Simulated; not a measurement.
# Ag2La2Sb4, r2SCAN: a self-consistent calculation at fixed positions

Program: an electronic-structure code (development build), plane waves with its own PAW datasets. The cell is strained, with displaced atoms. It was generated, and needn't be a real material.

## Input

Lengths are in Å, energies in eV and positions fractional. Keys for the starting density, mixing and convergence are left out.

```yaml
crystal:
  lattice:
    - [4.189108, 0.033853, 0.000391]
    - [0.033853, 4.234601, 0.057647]
    - [0.000968, 0.142657, 10.455518]
  atoms:
    - { symbol: Ag, position: [0.767377, 0.251277, 0.003911] }
    - { symbol: Ag, position: [0.233314, 0.766077, 0.007517] }
    - { symbol: La, position: [0.271804, 0.2886, 0.762292] }
    - { symbol: La, position: [0.774725, 0.750557, 0.232012] }
    - { symbol: Sb, position: [0.258946, 0.259517, 0.314975] }
    - { symbol: Sb, position: [0.7638, 0.762991, 0.680466] }
    - { symbol: Sb, position: [0.751671, 0.231175, 0.494164] }
    - { symbol: Sb, position: [0.225114, 0.740299, 0.501858] }
kpoints:
  mp_grid: { grid: [4, 4, 2], shift: [0.5, 0.0, 0.0] }
magnetization:
  spin_polarized: false
scf:
  occupations: { method: fermi_dirac, width: 0.0968 }
  lower_state_search: "off"
hamiltonian:
  pseudopotentials: { kind: paw }
  xc: r2scan
basis:
  ecutwfc: 500
```

## Result

- Free energy: -53731.6878 eV per cell, -6716.4610 eV per atom (its zero depends on the PAW datasets)
- Energy extrapolated to zero smearing: -53731.6260 eV per cell
- Valence electrons: 120
- k-points at the start of the run: 16
- Spin: not polarised

Electrons near each atom are the smooth valence density's integral over a sphere (radii in Å: Ag 1.40, La 1.40, Sb 1.40). The spheres may overlap, only waves up to 11 Å⁻¹ are summed, and the values aren't ionic charges.

| Atom | Electrons |
|---|---|
| Ag 1 | 18.06 |
| Ag 2 | 18.07 |
| La 3 | 8.33 |
| La 4 | 8.35 |
| Sb 5 | 13.47 |
| Sb 6 | 13.50 |
| Sb 7 | 13.42 |
| Sb 8 | 13.42 |

Long-wave Fourier components of the smooth valence density, as its integral over the cell times exp(-iG·r), in electrons:

| h k l | d, Å | Re | Im |
|---|---|---|---|
| 0 0 1 | 10.453 | -1.58 | -1.81 |
| 0 0 2 | 5.226 | 26.0 | -2.77 |
| 0 1 0 | 4.233 | 0.79 | 0.15 |
| 1 0 0 | 4.189 | 5.57 | 0.10 |
| 0 1 1 | 3.961 | -7.84 | -0.37 |
| 1 0 -1 | 3.888 | 9.29 | 0.21 |
| 1 0 1 | 3.888 | -6.74 | -0.57 |
| 0 1 -1 | 3.887 | 9.00 | -0.04 |
| 0 0 3 | 3.484 | 24.3 | -3.07 |
| 0 1 2 | 3.334 | 20.4 | -0.89 |
| 1 0 -2 | 3.269 | -10.1 | 2.08 |
| 1 0 2 | 3.268 | 18.5 | -0.85 |
| 0 1 -2 | 3.246 | -14.5 | 1.44 |
| 1 1 0 | 3.002 | 17.5 | 6.10 |

This state isn't known to be the ground state.
